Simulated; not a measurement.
# Bi2, PBE: a self-consistent calculation at fixed positions

Program: an electronic-structure code (development build), plane waves with its own PAW datasets. The system is an isolated atom, molecule or cluster in a periodic box.

## Input

Lengths are in Å, energies in eV and positions fractional. Keys for the starting density, mixing and convergence are left out.

```yaml
crystal:
  lattice:
    - [13.391043, 0.0, 0.0]
    - [0.0, 12.261061, 0.0]
    - [0.0, 0.0, 10.774357]
  atoms:
    - { symbol: Bi, position: [0.679364, 0.898856, 0.264405] }
    - { symbol: Bi, position: [0.422308, 0.80007, 0.196591] }
kpoints:
  mp_grid: { grid: [1, 1, 1], shift: [0.0, 0.0, 0.0] }
magnetization:
  spin_polarized: false
scf:
  occupations: { method: gaussian, width: 0.0225 }
  lower_state_search: "off"
hamiltonian:
  pseudopotentials: { kind: paw }
  xc: pbe
basis:
  ecutwfc: 420
```

## Result

- Free energy: -24788.2251 eV per cell, -12394.1125 eV per atom (its zero depends on the PAW datasets)
- Energy extrapolated to zero smearing: -24788.2251 eV per cell
- Valence electrons: 30
- k-points at the start of the run: 1
- Spin: not polarised

Electrons near each atom are the smooth valence density's integral over a sphere (radii in Å: Bi 1.40). The spheres may overlap, only waves up to 11 Å⁻¹ are summed, and the values aren't ionic charges.

| Atom | Electrons |
|---|---|
| Bi 1 | 12.60 |
| Bi 2 | 12.60 |

Long-wave Fourier components of the smooth valence density, as its integral over the cell times exp(-iG·r), in electrons:

| h k l | d, Å | Re | Im |
|---|---|---|---|
| 1 0 0 | 13.391 | -19.0 | 6.29 |
| 0 1 0 | 12.261 | 15.9 | 22.1 |
| 0 0 1 | 10.774 | 3.37 | -27.3 |
| 1 1 0 | 9.043 | -9.90 | -7.16 |
| 1 -1 0 | 9.043 | -7.27 | 23.1 |
| 1 0 1 | 8.395 | 2.80 | 14.0 |
| 1 0 -1 | 8.395 | -9.62 | -20.4 |
| 0 1 1 | 8.094 | 20.5 | -11.2 |
| 0 1 -1 | 8.094 | -19.6 | 18.2 |
| 1 1 1 | 6.927 | -4.33 | 4.66 |
| 1 1 -1 | 6.927 | 7.78 | -14.1 |
| 1 -1 1 | 6.927 | 17.9 | 8.18 |
| 1 -1 -1 | 6.927 | -24.5 | -4.53 |
| 2 0 0 | 6.696 | -0.70 | 0.52 |

This state isn't known to be the ground state.
